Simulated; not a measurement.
# HgSe, HSE06: a self-consistent calculation at fixed positions

Program: an electronic-structure code (development build), plane waves with its own PAW datasets. The cell is a known structure type with other elements put in, then strained and with its atoms displaced. It was generated, and needn't be a real material.

## Input

Lengths are in Å, energies in eV and positions fractional. Keys for the starting density, mixing and convergence are left out.

```yaml
crystal:
  lattice:
    - [0.00132, 3.11657, 3.111411]
    - [3.119867, -0.003222, 3.115953]
    - [3.117698, 3.118942, -0.001052]
  atoms:
    - { symbol: Hg, position: [0.992738, 0.993325, 0.007679] }
    - { symbol: Se, position: [0.271752, 0.28531, 0.230944] }
kpoints:
  mp_grid: { grid: [3, 3, 3], shift: [0, 0, 0] }
magnetization:
  spin_polarized: false
scf:
  occupations: { method: gaussian, width: 0.0845 }
hamiltonian:
  pseudopotentials: { kind: paw }
  xc: hse06
basis:
  ecutwfc: 420
```

## Result

The hybrid ran on the mesh above. Its free energy and density were then corrected to a 5×5×5 mesh, by adding the change that a PBE run showed between the two meshes.

- Free energy: -19287.7434 eV per cell, -9643.8717 eV per atom (its zero depends on the PAW datasets)
- Valence electrons: 36
- k-points at the start of the run: 14
- Spin: not polarised

Electrons near each atom are the smooth valence density's integral over a sphere (radii in Å: Hg 1.40, Se 1.40). The spheres may overlap, only waves up to 11 Å⁻¹ are summed, and the values aren't ionic charges.

| Atom | Electrons |
|---|---|
| Hg 1 | 18.54 |
| Se 2 | 15.02 |

Long-wave Fourier components of the smooth valence density, as its integral over the cell times exp(-iG·r), in electrons:

| h k l | d, Å | Re | Im |
|---|---|---|---|
| 0 1 0 | 3.603 | 11.5 | -11.2 |
| 0 0 1 | 3.600 | 15.6 | -12.7 |
| 1 1 1 | 3.598 | 17.0 | 12.3 |
| 1 0 0 | 3.596 | 12.5 | -11.3 |
| 1 0 1 | 3.119 | 1.75 | 0.15 |
| 0 1 1 | 3.118 | 1.81 | 1.06 |
| 1 1 0 | 3.114 | 2.40 | 5.05 |
| 0 1 -1 | 2.206 | 17.0 | -2.00 |
| 1 -1 0 | 2.206 | 17.5 | 0.75 |
| 1 1 2 | 2.205 | 17.4 | -1.08 |
| 1 2 1 | 2.205 | 16.6 | -3.00 |
| 1 0 -1 | 2.202 | 17.2 | -1.28 |
| 2 1 1 | 2.202 | 16.9 | -2.31 |
| 1 -1 1 | 1.882 | 8.50 | -7.46 |

This state isn't known to be the ground state.
